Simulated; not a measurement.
# NaAs, PBE: a self-consistent calculation at fixed positions

Program: an electronic-structure code (development build), plane waves with its own PAW datasets. The cell is a known structure type with other elements put in, at an estimated volume. It was generated, and needn't be a real material.

## Input

Lengths are in Å, energies in eV and positions fractional. Keys for the starting density, mixing and convergence are left out.

```yaml
crystal:
  lattice:
    - [0.0, 2.936631, 2.936631]
    - [2.936631, 0.0, 2.936631]
    - [2.936631, 2.936631, 0.0]
  atoms:
    - { symbol: Na, position: [0.0, 0.0, 0.0] }
    - { symbol: As, position: [0.25, 0.25, 0.25] }
kpoints:
  mp_grid: { grid: [5, 5, 5], shift: [0.0, 0.0, 0.0] }
magnetization:
  spin_polarized: false
scf:
  occupations: { method: cold, width: 0.0172 }
  lower_state_search: "off"
hamiltonian:
  pseudopotentials: { kind: paw }
  xc: pbe
basis:
  ecutwfc: 420
```

## Result

- Free energy: -6340.6141 eV per cell, -3170.3070 eV per atom (its zero depends on the PAW datasets)
- Energy extrapolated to zero smearing: -6340.6138 eV per cell
- Valence electrons: 24
- k-points at the start of the run: 10
- Spin: not polarised

Electrons near each atom are the smooth valence density's integral over a sphere (radii in Å: Na 1.40, As 1.40). The spheres may overlap, only waves up to 11 Å⁻¹ are summed, and the values aren't ionic charges.

| Atom | Electrons |
|---|---|
| Na 1 | 8.67 |
| As 2 | 13.79 |

Long-wave Fourier components of the smooth valence density, as the integral over the cell of the density times exp(-iG·r), in electrons:

| h k l | d, Å | Re | Im |
|---|---|---|---|
| 0 0 1 | 3.391 | 6.93 | -10.8 |
| 0 1 0 | 3.391 | 6.93 | -10.8 |
| 1 0 0 | 3.391 | 6.93 | -10.8 |
| 1 1 1 | 3.391 | 6.93 | 10.8 |
| 0 1 1 | 2.937 | -3.26 | 0.00 |
| 1 0 1 | 2.937 | -3.26 | 0.00 |
| 1 1 0 | 2.937 | -3.26 | 0.00 |
| 0 1 -1 | 2.076 | 12.9 | 0.00 |
| 1 0 -1 | 2.076 | 12.9 | 0.00 |
| 1 1 2 | 2.076 | 12.9 | 0.00 |
| 1 2 1 | 2.076 | 12.9 | 0.00 |
| 1 -1 0 | 2.076 | 12.9 | 0.00 |
| 2 1 1 | 2.076 | 12.9 | 0.00 |
| 0 1 2 | 1.771 | 4.80 | 6.26 |

This state isn't known to be the ground state.
